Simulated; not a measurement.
# Pb2Sb2O4Cl2, a composed functional: a self-consistent calculation at fixed positions

Program: an electronic-structure code (development build), plane waves with its own PAW datasets. The cell is a known structure type with other elements put in, at an estimated volume, with no exact symmetry. It was generated, and needn't be a real material.

## Input

Lengths are in Å, energies in eV and positions fractional. Keys for the starting density, mixing and convergence are left out.

```yaml
crystal:
  lattice:
    - [5.60614659, -0.00835844, 0.00885843]
    - [2.81220712, -6.15673262, 0.01254662]
    - [-0.00861341, 0.00722299, -5.51100266]
  atoms:
    - { symbol: Pb, position: [0.384192, 0.239774, 0.748268] }
    - { symbol: Pb, position: [0.615008, 0.761435, 0.246811] }
    - { symbol: Sb, position: [0.085847, 0.840286, 0.753145] }
    - { symbol: Sb, position: [0.908636, 0.161251, 0.250469] }
    - { symbol: O, position: [0.221848, 0.000686, 0.005294] }
    - { symbol: O, position: [0.786232, 0.006178, 0.500837] }
    - { symbol: O, position: [0.788017, 0.999504, 0.999215] }
    - { symbol: O, position: [0.22954, 0.003249, 0.505805] }
    - { symbol: Cl, position: [0.740803, 0.501634, 0.737328] }
    - { symbol: Cl, position: [0.257804, 0.487014, 0.247964] }
kpoints:
  mp_grid: { grid: [4, 3, 3], shift: [0.0, 0.0, 0.0] }
magnetization:
  spin_polarized: false
scf:
  occupations: { method: tetrahedron }
  lower_state_search: "off"
hamiltonian:
  pseudopotentials: { kind: paw }
  xc: { exchange: { rpw86: 0.13, rpbe: 0.87 }, correlation: pbesol }
basis:
  ecutwfc: 420
```

## Result

- Free energy: -41372.8053 eV per cell, -4137.2805 eV per atom (its zero depends on the PAW datasets)
- Valence electrons: 96
- k-points at the start of the run: 19
- Spin: not polarised

Electrons near each atom are the smooth valence density's integral over a sphere (radii in Å: Pb 1.40, Sb 1.40, O 0.95, Cl 1.28). The spheres may overlap, only waves up to 11 Å⁻¹ are summed, and the values aren't ionic charges.

| Atom | Electrons |
|---|---|
| Pb 1 | 11.79 |
| Pb 2 | 11.77 |
| Sb 3 | 13.22 |
| Sb 4 | 13.26 |
| O 5 | 5.71 |
| O 6 | 5.73 |
| O 7 | 5.74 |
| O 8 | 5.68 |
| Cl 9 | 6.21 |
| Cl 10 | 6.21 |

Long-wave Fourier components of the smooth valence density, as its integral over the cell times exp(-iG·r), in electrons:

| h k l | d, Å | Re | Im |
|---|---|---|---|
| 0 1 0 | 6.152 | 25.6 | -0.86 |
| 0 0 1 | 5.511 | -0.08 | 0.06 |
| 1 1 0 | 5.107 | 10.4 | 0.04 |
| 1 0 0 | 5.096 | 7.73 | 0.12 |
| 0 1 -1 | 4.110 | 0.08 | 0.70 |
| 0 1 1 | 4.100 | 0.79 | 0.87 |
| 1 1 -1 | 3.753 | 12.9 | 0.14 |
| 1 0 -1 | 3.745 | -13.4 | -0.50 |
| 1 1 1 | 3.739 | -12.4 | 0.70 |
| 1 0 1 | 3.738 | 14.1 | -0.17 |
| 1 2 0 | 3.315 | 16.5 | -0.30 |
| 1 -1 0 | 3.306 | 14.2 | -0.08 |
| 0 2 0 | 3.076 | 2.59 | 0.17 |
| 1 2 -1 | 2.846 | 34.1 | 0.39 |

This state isn't known to be the ground state.
